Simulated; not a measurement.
# Hg2F2, r2SCAN: a self-consistent calculation at fixed positions

Program: an electronic-structure code (development build), plane waves with its own PAW datasets. The cell is a known structure type with other elements put in, then strained and with its atoms displaced. It was generated, and needn't be a real material.

## Input

Lengths are in Å, energies in eV and positions fractional. Keys for the starting density, mixing and convergence are left out.

```yaml
crystal:
  lattice:
    - [0.143723, 5.497582, -0.018414]
    - [5.736175, 0.143723, -0.142259]
    - [3.060019, 2.836194, -4.820966]
  atoms:
    - { symbol: Hg, position: [0.160249, 0.097088, 0.754545] }
    - { symbol: Hg, position: [0.86193, 0.899123, 0.241418] }
    - { symbol: F, position: [0.360154, 0.345658, 0.310083] }
    - { symbol: F, position: [0.670262, 0.653266, 0.69166] }
kpoints:
  mp_grid: { grid: [4, 4, 4], shift: [0.0, 0.0, 0.5] }
magnetization:
  spin_polarized: false
scf:
  occupations: { method: cold, width: 0.2277 }
  lower_state_search: "off"
hamiltonian:
  pseudopotentials: { kind: paw }
  xc: r2scan
basis:
  ecutwfc: 500
```

## Result

- Free energy: -29272.8252 eV per cell, -7318.2063 eV per atom (its zero depends on the PAW datasets)
- Energy extrapolated to zero smearing: -29272.8252 eV per cell
- Valence electrons: 54
- k-points at the start of the run: 32
- Spin: not polarised

Electrons near each atom are the smooth valence density's integral over a sphere (radii in Å: Hg 1.40, F 0.96). The spheres may overlap, only waves up to 11 Å⁻¹ are summed, and the values aren't ionic charges.

| Atom | Electrons |
|---|---|
| Hg 1 | 18.64 |
| Hg 2 | 18.63 |
| F 3 | 6.64 |
| F 4 | 6.63 |

Long-wave Fourier components of the smooth valence density, as its integral over the cell times exp(-iG·r), in electrons:

| h k l | d, Å | Re | Im |
|---|---|---|---|
| 0 1 1 | 5.011 | 13.0 | 0.51 |
| 0 1 0 | 4.795 | 19.0 | 0.30 |
| 1 0 1 | 4.761 | 19.5 | -0.79 |
| 1 0 0 | 4.742 | 11.9 | -0.63 |
| 0 0 1 | 4.736 | -3.03 | 0.05 |
| 1 1 1 | 4.068 | 42.8 | -2.59 |
| 1 -1 0 | 3.866 | 40.3 | -3.51 |
| 1 1 2 | 3.147 | -2.03 | 0.37 |
| 1 -1 -1 | 3.041 | -10.6 | 1.00 |
| 1 1 0 | 3.028 | -3.46 | 0.34 |
| 1 -1 1 | 2.951 | 4.89 | -0.20 |
| 0 2 1 | 2.862 | 33.8 | 0.86 |
| 0 1 2 | 2.825 | -7.41 | -0.74 |
| 2 0 1 | 2.746 | 31.8 | -4.79 |

This state isn't known to be the ground state.
